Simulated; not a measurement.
# Zr3Zn2, PBE: a self-consistent calculation at fixed positions

Program: an electronic-structure code (development build), plane waves with its own PAW datasets. The cell is a slab in vacuum. It was generated, and needn't be a real material.

## Input

Lengths are in Å, energies in eV and positions fractional. Keys for the starting density, mixing and convergence are left out.

```yaml
crystal:
  lattice:
    - [12.815999, 0.0, 0.0]
    - [0.138155, -7.255547, 0.0]
    - [0.0, 0.0, 11.99762]
  atoms:
    - { symbol: Zr, position: [0.318018, 0.488189, 0.140489] }
    - { symbol: Zn, position: [0.608441, 0.508988, 0.05053] }
    - { symbol: Zr, position: [0.823797, 0.011662, 0.145422] }
    - { symbol: Zn, position: [0.814728, 0.482259, 0.132038] }
    - { symbol: Zr, position: [0.319371, 0.999631, 0.147081] }
kpoints:
  mp_grid: { grid: [2, 3, 1], shift: [0.0, 0.5, 0.0] }
magnetization:
  spin_polarized: false
scf:
  occupations: { method: fermi_dirac }
  lower_state_search: "off"
hamiltonian:
  pseudopotentials: { kind: paw }
  xc: pbe
basis:
  ecutwfc: 420
```

## Result

- Free energy: -19171.3377 eV per cell, -3834.2675 eV per atom (its zero depends on the PAW datasets)
- Energy extrapolated to zero smearing: -19170.8119 eV per cell
- Valence electrons: 60
- k-points at the start of the run: 4
- Spin: not polarised

Electrons near each atom are the smooth valence density's integral over a sphere (radii in Å: Zr 1.40, Zn 1.40). The spheres may overlap, only waves up to 11 Å⁻¹ are summed, and the values aren't ionic charges.

| Atom | Electrons |
|---|---|
| Zr 1 | 9.71 |
| Zn 2 | 10.82 |
| Zr 3 | 9.67 |
| Zn 4 | 10.84 |
| Zr 5 | 9.72 |

Long-wave Fourier components of the smooth valence density, as its integral over the cell times exp(-iG·r), in electrons:

| h k l | d, Å | Re | Im |
|---|---|---|---|
| 1 0 0 | 12.814 | -8.91 | 7.64 |
| 0 0 1 | 11.998 | 39.9 | -39.0 |
| 1 0 1 | 8.758 | -5.82 | 10.4 |
| 1 0 -1 | 8.758 | -10.2 | 4.93 |
| 0 1 0 | 7.255 | -12.0 | -2.15 |
| 2 0 0 | 6.407 | -23.9 | 20.1 |
| 1 1 0 | 6.366 | 9.16 | -9.03 |
| 1 -1 0 | 6.263 | 7.72 | -7.10 |
| 0 1 1 | 6.208 | -13.8 | 2.30 |
| 0 1 -1 | 6.208 | -10.1 | -4.58 |
| 0 0 2 | 5.999 | 0.81 | -45.2 |
| 2 0 1 | 5.652 | 5.78 | 27.5 |
| 2 0 -1 | 5.652 | -33.4 | -9.96 |
| 1 1 1 | 5.623 | 4.58 | -11.6 |

This state isn't known to be the ground state.
